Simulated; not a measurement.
# Cs2InNaF6, HSE06: a self-consistent calculation at fixed positions

Program: an electronic-structure code (development build), plane waves with its own PAW datasets. The cell matches entry 1539079 of the Crystallography Open Database, at 0.997 times its volume per atom.

## Input

Lengths are in Å, energies in eV and positions fractional. Keys for the starting density, mixing and convergence are left out.

```yaml
crystal:
  lattice:
    - [0.0, 4.448244, 4.448244]
    - [4.448244, 0.0, 4.448244]
    - [4.448244, 4.448244, 0.0]
  atoms:
    - { symbol: Cs, position: [0.25, 0.25, 0.25] }
    - { symbol: Cs, position: [0.75, 0.75, 0.75] }
    - { symbol: In, position: [0.0, 0.0, 0.0] }
    - { symbol: Na, position: [0.5, 0.5, 0.5] }
    - { symbol: F, position: [0.771, 0.229, 0.229] }
    - { symbol: F, position: [0.229, 0.771, 0.229] }
    - { symbol: F, position: [0.229, 0.771, 0.771] }
    - { symbol: F, position: [0.771, 0.229, 0.771] }
    - { symbol: F, position: [0.229, 0.229, 0.771] }
    - { symbol: F, position: [0.771, 0.771, 0.229] }
kpoints:
  mp_grid: { grid: [2, 2, 2], shift: [0, 0, 0] }
magnetization:
  spin_polarized: false
scf:
  occupations: { method: fermi_dirac, width: 0.0369 }
hamiltonian:
  pseudopotentials: { kind: paw }
  xc: hse06
basis:
  ecutwfc: 420
```

## Result

The hybrid ran on the mesh above. Its free energy and density were then corrected to a 4×4×4 mesh, by adding the change that a PBE run showed between the two meshes.

- Free energy: -23299.5606 eV per cell, -2329.9561 eV per atom (its zero depends on the PAW datasets)
- Valence electrons: 82
- k-points at the start of the run: 3
- Spin: not polarised

Electrons near each atom are the smooth valence density's integral over a sphere (radii in Å: Cs 1.40, In 1.40, Na 1.40, F 0.96). The spheres may overlap, only waves up to 11 Å⁻¹ are summed, and the values aren't ionic charges.

| Atom | Electrons |
|---|---|
| Cs 1 | 6.71 |
| Cs 2 | 6.71 |
| In 3 | 11.91 |
| Na 4 | 8.26 |
| F 5 | 6.76 |
| F 6 | 6.76 |
| F 7 | 6.76 |
| F 8 | 6.76 |
| F 9 | 6.76 |
| F 10 | 6.76 |

Long-wave Fourier components of the smooth valence density, as its integral over the cell times exp(-iG·r), in electrons:

| h k l | d, Å | Re | Im |
|---|---|---|---|
| 0 0 1 | 5.136 | 7.61 | 0.00 |
| 0 1 0 | 5.136 | 7.61 | 0.00 |
| 1 0 0 | 5.136 | 7.61 | 0.00 |
| 1 1 1 | 5.136 | 7.61 | 0.00 |
| 0 1 1 | 4.448 | 19.9 | 0.00 |
| 1 0 1 | 4.448 | 19.9 | 0.00 |
| 1 1 0 | 4.448 | 19.9 | 0.00 |
| 0 1 -1 | 3.145 | 10.5 | 0.00 |
| 1 0 -1 | 3.145 | 10.5 | 0.00 |
| 1 1 2 | 3.145 | 10.5 | 0.00 |
| 1 -1 0 | 3.145 | 10.5 | 0.00 |
| 1 2 1 | 3.145 | 10.5 | 0.00 |
| 2 1 1 | 3.145 | 10.5 | 0.00 |
| 1 1 -1 | 2.682 | -0.81 | 0.00 |

This state isn't known to be the ground state.
